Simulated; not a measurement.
# Ba2VWO6, r2SCAN +U: a self-consistent calculation at fixed positions

Program: an electronic-structure code (development build), plane waves with its own PAW datasets. The cell is a known structure type with other elements put in, at an estimated volume. It was generated, and needn't be a real material.

## Input

Lengths are in Å, energies in eV and positions fractional. Keys for the starting density, mixing and convergence are left out.

```yaml
crystal:
  lattice:
    - [0.0, 5.601627, 0.0]
    - [5.601627, 0.0, 0.0]
    - [2.800814, 2.800814, -4.347196]
  atoms:
    - { symbol: Ba, position: [0.75, 0.25, 0.5], spin: 0.0 }
    - { symbol: Ba, position: [0.25, 0.75, 0.5], spin: 0.0 }
    - { symbol: V, position: [0.0, 0.0, 0.0], spin: 2.0 }
    - { symbol: W, position: [0.5, 0.5, 0.0], spin: 1.0 }
    - { symbol: O, position: [0.238, 0.272, 0.0], spin: 0.0 }
    - { symbol: O, position: [0.272, 0.762, 0.0], spin: 0.0 }
    - { symbol: O, position: [0.762, 0.728, 0.0], spin: 0.0 }
    - { symbol: O, position: [0.728, 0.238, 0.0], spin: 0.0 }
    - { symbol: O, position: [0.28, 0.28, 0.44], spin: 0.0 }
    - { symbol: O, position: [0.72, 0.72, 0.56], spin: 0.0 }
kpoints:
  mp_grid: { grid: [4, 4, 4], shift: [0.0, 0.0, 0.0] }
magnetization:
  spin_polarized: true
scf:
  occupations: { method: tetrahedron }
hamiltonian:
  pseudopotentials: { kind: paw }
  xc: r2scan
  hubbard:
    projectors: all-electron-ortho-atomic
    sites:
      - { species: V, l: d, u_eff: 6.93 }
      - { species: W, l: d, u_eff: 3.24 }
    double_counting: amf
basis:
  ecutwfc: 500
```

## Result

- Free energy: -28671.7117 eV per cell, -2867.1712 eV per atom (its zero depends on the PAW datasets)
- Valence electrons: 83
- k-points at the start of the run: 36 (the crystal's symmetry wasn't imposed)
- Spin: collinear
- Total spin moment of the cell: about 1.0 μB

Electrons near each atom are the smooth valence density's integral over a sphere (radii in Å: Ba 1.40, V 1.40, W 1.40, O 0.95). The spheres may overlap, only waves up to 11 Å⁻¹ are summed, and the values aren't ionic charges. The spin moments are the program's own, from other spheres that don't overlap.

| Atom | Electrons | Spin moment, μB |
|---|---|---|
| Ba 1 | 7.39 | 0.00 |
| Ba 2 | 7.39 | 0.00 |
| V 3 | 12.41 | 0.68 |
| W 4 | 13.38 | 0.02 |
| O 5 | 5.79 | 0.02 |
| O 6 | 5.79 | 0.01 |
| O 7 | 5.79 | 0.02 |
| O 8 | 5.79 | 0.01 |
| O 9 | 5.78 | 0.01 |
| O 10 | 5.78 | 0.01 |

Long-wave Fourier components of the smooth valence density, as its integral over the cell times exp(-iG·r), in electrons:

| h k l | d, Å | Re | Im |
|---|---|---|---|
| 0 1 1 | 4.709 | -2.39 | 0.00 |
| 1 0 1 | 4.709 | -2.38 | 0.00 |
| 0 1 0 | 4.709 | -2.39 | 0.00 |
| 1 0 0 | 4.709 | -2.38 | 0.00 |
| 0 0 1 | 4.347 | 20.0 | 0.00 |
| 1 -1 0 | 3.961 | 18.7 | 0.00 |
| 1 1 1 | 3.961 | 18.7 | 0.00 |
| 1 1 2 | 2.928 | 13.1 | 0.00 |
| 1 -1 1 | 2.928 | 13.1 | 0.00 |
| 1 -1 -1 | 2.928 | 13.1 | 0.00 |
| 1 1 0 | 2.928 | 13.1 | 0.00 |
| 0 2 1 | 2.801 | 12.2 | 0.00 |
| 2 0 1 | 2.801 | 12.3 | 0.00 |
| 0 1 2 | 2.574 | 5.47 | 0.00 |

This state isn't known to be the ground state.
